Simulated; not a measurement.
# Yb4Zr2Se6, a composed functional: a self-consistent calculation at fixed positions

Program: an electronic-structure code (development build), plane waves with its own PAW datasets. The cell is a known structure type with other elements put in, at an estimated volume. It was generated, and needn't be a real material.

## Input

Lengths are in Å, energies in eV and positions fractional. Keys for the starting density, mixing and convergence are left out.

```yaml
crystal:
  lattice:
    - [6.940435, 0.0, 0.0]
    - [3.470218, -6.018385, 0.0]
    - [2.345095, 0.0, -6.884742]
  atoms:
    - { symbol: Yb, position: [0.0, 0.0, 0.0] }
    - { symbol: Yb, position: [0.1571, 0.6858, 0.5] }
    - { symbol: Yb, position: [0.8429, 0.3142, 0.5] }
    - { symbol: Zr, position: [0.66845, 0.6631, 0.0] }
    - { symbol: Zr, position: [0.33155, 0.3369, 0.0] }
    - { symbol: Yb, position: [0.5, 0.0, 0.5] }
    - { symbol: Se, position: [0.92427, 0.6392, 0.22441] }
    - { symbol: Se, position: [0.43653, 0.6392, 0.77559] }
    - { symbol: Se, position: [0.07573, 0.3608, 0.77559] }
    - { symbol: Se, position: [0.56347, 0.3608, 0.22441] }
    - { symbol: Se, position: [0.28513, 0.0, 0.22275] }
    - { symbol: Se, position: [0.71487, 0.0, 0.77725] }
kpoints:
  mp_grid: { grid: [3, 3, 3], shift: [0.0, 0.5, 0.5] }
magnetization:
  spin_polarized: false
scf:
  occupations: { method: fermi_dirac }
  lower_state_search: standard
hamiltonian:
  pseudopotentials: { kind: paw }
  xc: { exchange: r2scan, correlation: pbe }
basis:
  ecutwfc: 500
```

## Result

- Free energy: -96491.6590 eV per cell, -8040.9716 eV per atom (its zero depends on the PAW datasets)
- Energy extrapolated to zero smearing: -96491.5319 eV per cell
- Valence electrons: 216
- k-points at the start of the run: 10
- Spin: not polarised

Electrons near each atom are the smooth valence density's integral over a sphere (radii in Å: Yb 1.40, Zr 1.40, Se 1.40). The spheres may overlap, only waves up to 11 Å⁻¹ are summed, and the values aren't ionic charges.

| Atom | Electrons |
|---|---|
| Yb 1 | 22.02 |
| Yb 2 | 22.03 |
| Yb 3 | 22.03 |
| Zr 4 | 10.03 |
| Zr 5 | 10.03 |
| Yb 6 | 22.04 |
| Se 7 | 15.28 |
| Se 8 | 15.28 |
| Se 9 | 15.28 |
| Se 10 | 15.28 |
| Se 11 | 15.29 |
| Se 12 | 15.29 |

Long-wave Fourier components of the smooth valence density, as its integral over the cell times exp(-iG·r), in electrons:

| h k l | d, Å | Re | Im |
|---|---|---|---|
| 0 0 1 | 6.885 | -8.89 | 0.00 |
| 0 1 0 | 6.018 | 7.70 | 0.00 |
| 1 0 0 | 5.767 | 6.77 | 0.00 |
| 1 1 0 | 5.767 | 6.77 | 0.00 |
| 1 0 1 | 5.205 | 4.88 | 0.00 |
| 1 1 1 | 5.205 | 4.88 | 0.00 |
| 0 1 1 | 4.531 | 5.84 | 0.00 |
| 0 1 -1 | 4.531 | 5.84 | 0.00 |
| 1 0 -1 | 3.910 | 11.5 | 0.00 |
| 1 1 -1 | 3.910 | 11.5 | 0.00 |
| 0 0 2 | 3.442 | 17.0 | 0.00 |
| 2 1 1 | 3.425 | -26.6 | 0.00 |
| 1 2 0 | 3.424 | -24.6 | 0.00 |
| 1 -1 0 | 3.424 | -24.6 | 0.00 |

This state isn't known to be the ground state.
